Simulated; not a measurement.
# TlRbS2, a composed functional: a self-consistent calculation at fixed positions

Program: an electronic-structure code (development build), plane waves with its own PAW datasets. The cell is a known structure type with other elements put in, then strained and with its atoms displaced. It was generated, and needn't be a real material.

## Input

Lengths are in Å, energies in eV and positions fractional. Keys for the starting density, mixing and convergence are left out.

```yaml
crystal:
  lattice:
    - [2.18115, 3.777565, 0.000568]
    - [-2.180987, 3.777471, -5.5e-05]
    - [0.001053, -2.517819, 7.749135]
  atoms:
    - { symbol: Tl, position: [0.493702, 0.506866, 0.50784] }
    - { symbol: Rb, position: [0.004551, 0.972637, 0.997518] }
    - { symbol: S, position: [0.254232, 0.270763, 0.792657] }
    - { symbol: S, position: [0.732654, 0.739592, 0.212855] }
kpoints:
  mp_grid: { grid: [5, 5, 3], shift: [0.0, 0.0, 0.0] }
magnetization:
  spin_polarized: false
scf:
  occupations: { method: fermi_dirac }
  lower_state_search: "off"
hamiltonian:
  pseudopotentials: { kind: paw }
  xc: { exchange: { rpw86: 0.76, rpbe: 0.24 }, correlation: pbesol }
basis:
  ecutwfc: 420
```

## Result

- Free energy: -16663.6485 eV per cell, -4165.9121 eV per atom (its zero depends on the PAW datasets)
- Energy extrapolated to zero smearing: -16663.5396 eV per cell
- Valence electrons: 34
- k-points at the start of the run: 38
- Spin: not polarised

Electrons near each atom are the smooth valence density's integral over a sphere (radii in Å: Tl 1.40, Rb 1.40, S 1.32). The spheres may overlap, only waves up to 11 Å⁻¹ are summed, and the values aren't ionic charges.

| Atom | Electrons |
|---|---|
| Tl 1 | 11.04 |
| Rb 2 | 7.56 |
| S 3 | 5.07 |
| S 4 | 5.04 |

Long-wave Fourier components of the smooth valence density, as its integral over the cell times exp(-iG·r), in electrons:

| h k l | d, Å | Re | Im |
|---|---|---|---|
| 0 0 1 | 7.749 | -1.06 | 0.64 |
| 0 0 2 | 3.875 | 7.43 | -0.44 |
| 1 0 0 | 3.729 | -3.55 | -0.51 |
| 0 1 0 | 3.729 | -3.84 | 1.26 |
| 1 1 -1 | 3.728 | -3.71 | 0.28 |
| 0 1 -1 | 3.593 | 6.43 | 0.94 |
| 1 1 0 | 3.593 | 6.45 | 0.64 |
| 1 0 -1 | 3.592 | 6.50 | 0.10 |
| 1 0 1 | 3.168 | 17.2 | 0.01 |
| 1 1 -2 | 3.167 | 17.1 | 1.42 |
| 0 1 1 | 3.167 | 17.0 | -0.12 |
| 0 1 -2 | 2.932 | -4.64 | 0.20 |
| 1 1 1 | 2.932 | -4.71 | 1.01 |
| 1 0 -2 | 2.932 | -4.69 | -1.32 |

This state isn't known to be the ground state.
